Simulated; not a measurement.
# SiAgCa2, a composed functional: a self-consistent calculation at fixed positions

Program: an electronic-structure code (development build), plane waves with its own PAW datasets. The cell is a known structure type with other elements put in, then strained and with its atoms displaced. It was generated, and needn't be a real material.

## Input

Lengths are in Å, energies in eV and positions fractional. Keys for the starting density, mixing and convergence are left out.

```yaml
crystal:
  lattice:
    - [2.000572, 3.554825, 0.027593]
    - [-1.967037, 3.535463, -0.009247]
    - [-1.915965, 1.189929, 6.715033]
  atoms:
    - { symbol: Si, position: [0.49799, 0.003069, 0.540079] }
    - { symbol: Ag, position: [0.956948, 0.984658, 0.961944] }
    - { symbol: Ca, position: [0.216627, 0.534666, 0.704293] }
    - { symbol: Ca, position: [0.871898, 0.369139, 0.322914] }
kpoints:
  mp_grid: { grid: [5, 6, 3], shift: [0.0, 0.0, 0.5] }
magnetization:
  spin_polarized: false
scf:
  occupations: { method: fermi_dirac }
  lower_state_search: "off"
hamiltonian:
  pseudopotentials: { kind: paw }
  xc: { exchange: r2scan, correlation: pbe }
basis:
  ecutwfc: 500
```

## Result

- Free energy: -11884.0340 eV per cell, -2971.0085 eV per atom (its zero depends on the PAW datasets)
- Energy extrapolated to zero smearing: -11883.9702 eV per cell
- Valence electrons: 43
- k-points at the start of the run: 46
- Spin: not polarised

Electrons near each atom are the smooth valence density's integral over a sphere (radii in Å: Si 1.40, Ag 1.40, Ca 1.40). The spheres may overlap, only waves up to 11 Å⁻¹ are summed, and the values aren't ionic charges.

| Atom | Electrons |
|---|---|
| Si 1 | 3.58 |
| Ag 2 | 18.04 |
| Ca 3 | 8.81 |
| Ca 4 | 8.59 |

Long-wave Fourier components of the smooth valence density, as its integral over the cell times exp(-iG·r), in electrons:

| h k l | d, Å | Re | Im |
|---|---|---|---|
| 0 0 1 | 6.729 | 7.44 | 5.52 |
| 1 1 0 | 3.489 | 11.8 | 5.08 |
| 1 0 0 | 3.436 | 17.3 | 2.04 |
| 0 1 1 | 3.391 | 9.68 | 4.63 |
| 0 0 2 | 3.365 | 4.68 | 7.04 |
| 1 1 1 | 3.350 | 1.18 | 8.08 |
| 0 1 0 | 3.276 | 4.90 | -1.85 |
| 1 0 -1 | 3.268 | 3.04 | 3.10 |
| 1 1 -1 | 2.894 | 23.1 | 2.91 |
| 1 0 1 | 2.888 | 18.3 | 3.32 |
| 0 1 2 | 2.829 | 21.2 | 7.38 |
| 1 1 2 | 2.671 | 13.6 | 7.95 |
| 0 1 -1 | 2.640 | 17.9 | 1.19 |
| 1 0 -2 | 2.610 | 13.1 | -2.89 |

This state isn't known to be the ground state.
